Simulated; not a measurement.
# Hg2In4S7Se, a composed functional: a self-consistent calculation at fixed positions

Program: an electronic-structure code (development build), plane waves with its own PAW datasets. The cell is a crystal's, with a point defect. It was generated, and needn't be a real material.

## Input

Lengths are in Å, energies in eV and positions fractional. Keys for the starting density, mixing and convergence are left out.

```yaml
crystal:
  lattice:
    - [4.3e-05, 5.321179, 5.316725]
    - [5.315757, 0.005358, 5.31141]
    - [5.317869, 5.317975, 0.003247]
  atoms:
    - { symbol: Hg, position: [0.011392, 0.013275, 0.993789] }
    - { symbol: Hg, position: [0.249449, 0.248033, 0.245801] }
    - { symbol: In, position: [0.62954, 0.618026, 0.628244] }
    - { symbol: In, position: [0.128317, 0.627679, 0.622946] }
    - { symbol: In, position: [0.629951, 0.625515, 0.127265] }
    - { symbol: In, position: [0.632287, 0.118754, 0.641135] }
    - { symbol: S, position: [0.38149, 0.390797, 0.373487] }
    - { symbol: Se, position: [0.441842, 0.855797, 0.849873] }
    - { symbol: S, position: [0.390196, 0.390415, 0.843742] }
    - { symbol: S, position: [0.858128, 0.397387, 0.887183] }
    - { symbol: S, position: [0.821188, 0.402347, 0.397709] }
    - { symbol: S, position: [0.866685, 0.863876, 0.860628] }
    - { symbol: S, position: [0.397097, 0.837918, 0.374642] }
    - { symbol: S, position: [0.855598, 0.864292, 0.416162] }
kpoints:
  mp_grid: { grid: [3, 3, 3], shift: [0.0, 0.0, 0.0] }
magnetization:
  spin_polarized: false
scf:
  occupations: { method: fermi_dirac }
  lower_state_search: "off"
hamiltonian:
  pseudopotentials: { kind: paw }
  xc: { exchange: r2scan, correlation: pbe }
basis:
  ecutwfc: 500
```

## Result

- Free energy: -61924.9058 eV per cell, -4423.2076 eV per atom (its zero depends on the PAW datasets)
- Energy extrapolated to zero smearing: -61924.9058 eV per cell
- Valence electrons: 150
- k-points at the start of the run: 14
- Spin: not polarised

Electrons near each atom are the smooth valence density's integral over a sphere (radii in Å: Hg 1.40, In 1.40, S 1.32, Se 1.40). The spheres may overlap, only waves up to 11 Å⁻¹ are summed, and the values aren't ionic charges.

| Atom | Electrons |
|---|---|
| Hg 1 | 18.61 |
| Hg 2 | 18.60 |
| In 3 | 11.66 |
| In 4 | 11.44 |
| In 5 | 11.65 |
| In 6 | 11.61 |
| S 7 | 5.46 |
| Se 8 | 15.44 |
| S 9 | 5.54 |
| S 10 | 5.55 |
| S 11 | 5.56 |
| S 12 | 5.53 |
| S 13 | 5.52 |
| S 14 | 5.49 |

Long-wave Fourier components of the smooth valence density, as its integral over the cell times exp(-iG·r), in electrons:

| h k l | d, Å | Re | Im |
|---|---|---|---|
| 1 1 1 | 6.141 | 2.77 | -9.05 |
| 1 0 0 | 6.141 | -10.6 | -1.31 |
| 0 0 1 | 6.136 | 6.09 | 9.69 |
| 0 1 0 | 6.133 | 4.57 | 7.63 |
| 1 0 1 | 5.317 | -4.39 | -9.66 |
| 0 1 1 | 5.317 | -2.02 | 7.39 |
| 1 1 0 | 5.312 | -2.90 | -11.7 |
| 2 1 1 | 3.761 | 22.2 | 1.26 |
| 1 1 2 | 3.760 | 37.9 | -2.04 |
| 1 -1 0 | 3.759 | 22.9 | 5.34 |
| 1 0 -1 | 3.759 | 23.0 | 3.54 |
| 1 2 1 | 3.757 | 38.0 | -4.25 |
| 0 1 -1 | 3.755 | 38.2 | -4.77 |
| 2 1 2 | 3.208 | 17.4 | -28.1 |

This state isn't known to be the ground state.
